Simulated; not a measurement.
# SO4ZnC, r2SCAN: a self-consistent calculation at fixed positions

Program: an electronic-structure code (development build), plane waves with its own PAW datasets. The cell is a crystal's, with a point defect. It was generated, and needn't be a real material.

## Input

Lengths are in Å, energies in eV and positions fractional. Keys for the starting density, mixing and convergence are left out.

```yaml
crystal:
  lattice:
    - [-0.010137, 3.744876, 3.778228]
    - [3.75887, -0.002476, 3.770568]
    - [3.700137, 3.678482, 0.056258]
  atoms:
    - { symbol: S, position: [0.004172, 0.99568, 0.993263] }
    - { symbol: O, position: [0.886388, 0.893734, 0.875159] }
    - { symbol: O, position: [0.891397, 0.852745, 0.353431] }
    - { symbol: O, position: [0.383873, 0.872755, 0.880037] }
    - { symbol: O, position: [0.876157, 0.362946, 0.875557] }
    - { symbol: Zn, position: [0.735242, 0.746788, 0.77211] }
    - { symbol: C, position: [0.248804, 0.243205, 0.255912] }
kpoints:
  mp_grid: { grid: [4, 4, 4], shift: [0.5, 0.0, 0.5] }
magnetization:
  spin_polarized: false
scf:
  occupations: { method: fermi_dirac }
  lower_state_search: "off"
hamiltonian:
  pseudopotentials: { kind: paw }
  xc: r2scan
basis:
  ecutwfc: 500
```

## Result

- Free energy: -6742.8469 eV per cell, -963.2638 eV per atom (its zero depends on the PAW datasets)
- Energy extrapolated to zero smearing: -6742.7103 eV per cell
- Valence electrons: 46
- k-points at the start of the run: 32
- Spin: not polarised

Electrons near each atom are the smooth valence density's integral over a sphere (radii in Å: S 1.32, O 0.95, Zn 1.40, C 1.06). The spheres may overlap, only waves up to 11 Å⁻¹ are summed, and the values aren't ionic charges.

| Atom | Electrons |
|---|---|
| S 1 | 8.70 |
| O 2 | 6.07 |
| O 3 | 5.96 |
| O 4 | 6.03 |
| O 5 | 5.95 |
| Zn 6 | 14.51 |
| C 7 | 2.88 |

Long-wave Fourier components of the smooth valence density, as its integral over the cell times exp(-iG·r), in electrons:

| h k l | d, Å | Re | Im |
|---|---|---|---|
| 1 0 0 | 4.341 | 10.5 | 13.6 |
| 0 1 0 | 4.329 | 11.0 | 14.1 |
| 1 1 1 | 4.324 | 12.0 | -12.8 |
| 0 0 1 | 4.239 | 12.7 | 13.6 |
| 1 1 0 | 3.746 | -7.86 | -1.27 |
| 0 1 1 | 3.734 | -6.39 | 1.43 |
| 1 0 1 | 3.712 | -8.64 | 0.52 |
| 1 2 1 | 2.662 | 11.3 | 1.88 |
| 2 1 1 | 2.660 | 11.3 | 2.76 |
| 1 -1 0 | 2.657 | 11.1 | 0.27 |
| 1 0 -1 | 2.627 | 11.0 | 2.56 |
| 0 1 -1 | 2.614 | 10.9 | 0.73 |
| 1 1 2 | 2.608 | 11.2 | -1.82 |
| 2 2 1 | 2.271 | -5.70 | 2.31 |

This state isn't known to be the ground state.
